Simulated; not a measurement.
# F7Cs2As2, a composed functional: a self-consistent calculation at fixed positions

Program: an electronic-structure code (development build), plane waves with its own PAW datasets. The cell is a crystal's, with a point defect. It was generated, and needn't be a real material.

## Input

Lengths are in Å, energies in eV and positions fractional. Keys for the starting density, mixing and convergence are left out.

```yaml
crystal:
  lattice:
    - [6.401176, -0.011089, 0.13949]
    - [-0.008191, 4.763501, 0.094459]
    - [-2.90973, 0.158065, 7.750139]
  atoms:
    - { symbol: F, position: [0.536876, 0.958739, 0.698327] }
    - { symbol: F, position: [0.453019, 0.454708, 0.283063] }
    - { symbol: Cs, position: [0.094087, 0.802083, 0.783484] }
    - { symbol: Cs, position: [0.904587, 0.303491, 0.215894] }
    - { symbol: F, position: [0.491841, 0.371261, 0.869621] }
    - { symbol: F, position: [0.522587, 0.868889, 0.130363] }
    - { symbol: As, position: [0.546676, 0.287469, 0.68775] }
    - { symbol: As, position: [0.453641, 0.76923, 0.315293] }
    - { symbol: F, position: [0.832529, 0.317151, 0.842912] }
    - { symbol: F, position: [0.148106, 0.815013, 0.165202] }
    - { symbol: F, position: [0.761371, 0.791439, 0.419037] }
kpoints:
  mp_grid: { grid: [3, 4, 3], shift: [0.5, 0.0, 0.5] }
magnetization:
  spin_polarized: false
scf:
  occupations: { method: gaussian, width: 0.0328 }
  lower_state_search: "off"
hamiltonian:
  pseudopotentials: { kind: paw }
  xc: { exchange: pbe, correlation: vwn5 }
basis:
  ecutwfc: 420
```

## Result

- Free energy: -26982.9150 eV per cell, -2452.9923 eV per atom (its zero depends on the PAW datasets)
- Energy extrapolated to zero smearing: -26982.9104 eV per cell
- Valence electrons: 97
- k-points at the start of the run: 19
- Spin: not polarised

Electrons near each atom are the smooth valence density's integral over a sphere (radii in Å: F 0.96, Cs 1.40, As 1.40). The spheres may overlap, only waves up to 11 Å⁻¹ are summed, and the values aren't ionic charges.

| Atom | Electrons |
|---|---|
| F 1 | 6.94 |
| F 2 | 6.99 |
| Cs 3 | 6.70 |
| Cs 4 | 6.71 |
| F 5 | 6.80 |
| F 6 | 6.77 |
| As 7 | 16.12 |
| As 8 | 16.27 |
| F 9 | 6.76 |
| F 10 | 6.74 |
| F 11 | 6.75 |

Long-wave Fourier components of the smooth valence density, as its integral over the cell times exp(-iG·r), in electrons:

| h k l | d, Å | Re | Im |
|---|---|---|---|
| 0 0 1 | 7.807 | -0.70 | -3.56 |
| 1 0 0 | 6.042 | -32.3 | 7.33 |
| 1 0 -1 | 5.796 | 18.1 | -3.91 |
| 0 1 0 | 4.761 | 0.09 | 6.35 |
| 1 0 1 | 4.158 | -0.31 | -5.56 |
| 0 1 1 | 4.138 | 26.3 | -6.54 |
| 0 1 -1 | 3.995 | -29.7 | -4.94 |
| 1 0 -2 | 3.924 | 20.9 | 2.94 |
| 0 0 2 | 3.904 | -37.1 | 4.33 |
| 1 1 0 | 3.758 | 14.1 | -0.56 |
| 1 -1 0 | 3.721 | -11.1 | -2.48 |
| 1 -1 -1 | 3.715 | -33.4 | 0.70 |
| 1 1 -1 | 3.644 | 29.9 | -5.57 |
| 2 0 -1 | 3.196 | -10.6 | -3.64 |

This state isn't known to be the ground state.
